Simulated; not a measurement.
# IrSe2, PBE: a self-consistent calculation at fixed positions

Program: an electronic-structure code (development build), plane waves with its own PAW datasets. The cell is a known structure type with other elements put in, then strained and with its atoms displaced. It was generated, and needn't be a real material.

## Input

Lengths are in Å, energies in eV and positions fractional. Keys for the starting density, mixing and convergence are left out.

```yaml
crystal:
  lattice:
    - [1.911431, 3.282256, 0.020055]
    - [-1.914382, 3.283959, -0.016503]
    - [0.051877, 0.00291, 5.436459]
  atoms:
    - { symbol: Ir, position: [0.034127, 0.983844, 0.010378] }
    - { symbol: Se, position: [0.389289, 0.321091, 0.271729] }
    - { symbol: Se, position: [0.77506, 0.615201, 0.790599] }
kpoints:
  mp_grid: { grid: [5, 5, 4], shift: [0.5, 0.5, 0.0] }
magnetization:
  spin_polarized: false
scf:
  occupations: { method: fermi_dirac }
  lower_state_search: "off"
hamiltonian:
  pseudopotentials: { kind: paw }
  xc: pbe
basis:
  ecutwfc: 420
```

## Result

- Free energy: -22873.9784 eV per cell, -7624.6595 eV per atom (its zero depends on the PAW datasets)
- Energy extrapolated to zero smearing: -22873.9403 eV per cell
- Valence electrons: 49
- k-points at the start of the run: 51
- Spin: not polarised

Electrons near each atom are the smooth valence density's integral over a sphere (radii in Å: Ir 1.40, Se 1.40). The spheres may overlap, only waves up to 11 Å⁻¹ are summed, and the values aren't ionic charges.

| Atom | Electrons |
|---|---|
| Ir 1 | 16.00 |
| Se 2 | 14.92 |
| Se 3 | 15.11 |

Long-wave Fourier components of the smooth valence density, as its integral over the cell times exp(-iG·r), in electrons:

| h k l | d, Å | Re | Im |
|---|---|---|---|
| 0 0 1 | 5.436 | 15.8 | -1.26 |
| 0 1 0 | 3.307 | -2.76 | -1.65 |
| 1 0 0 | 3.304 | 3.56 | 1.67 |
| 1 1 0 | 3.283 | -0.91 | 2.60 |
| 0 1 -1 | 2.845 | 23.9 | 7.66 |
| 1 0 1 | 2.845 | -6.09 | 10.5 |
| 1 1 1 | 2.812 | 23.8 | -9.83 |
| 1 1 -1 | 2.809 | -8.74 | 1.75 |
| 0 1 1 | 2.805 | -7.98 | 0.26 |
| 1 0 -1 | 2.802 | 27.1 | -7.30 |
| 0 0 2 | 2.718 | -9.68 | 6.51 |
| 1 0 2 | 2.117 | 8.30 | -5.16 |
| 0 1 -2 | 2.116 | 15.5 | 7.72 |
| 1 1 2 | 2.095 | 13.7 | -8.10 |

This state isn't known to be the ground state.
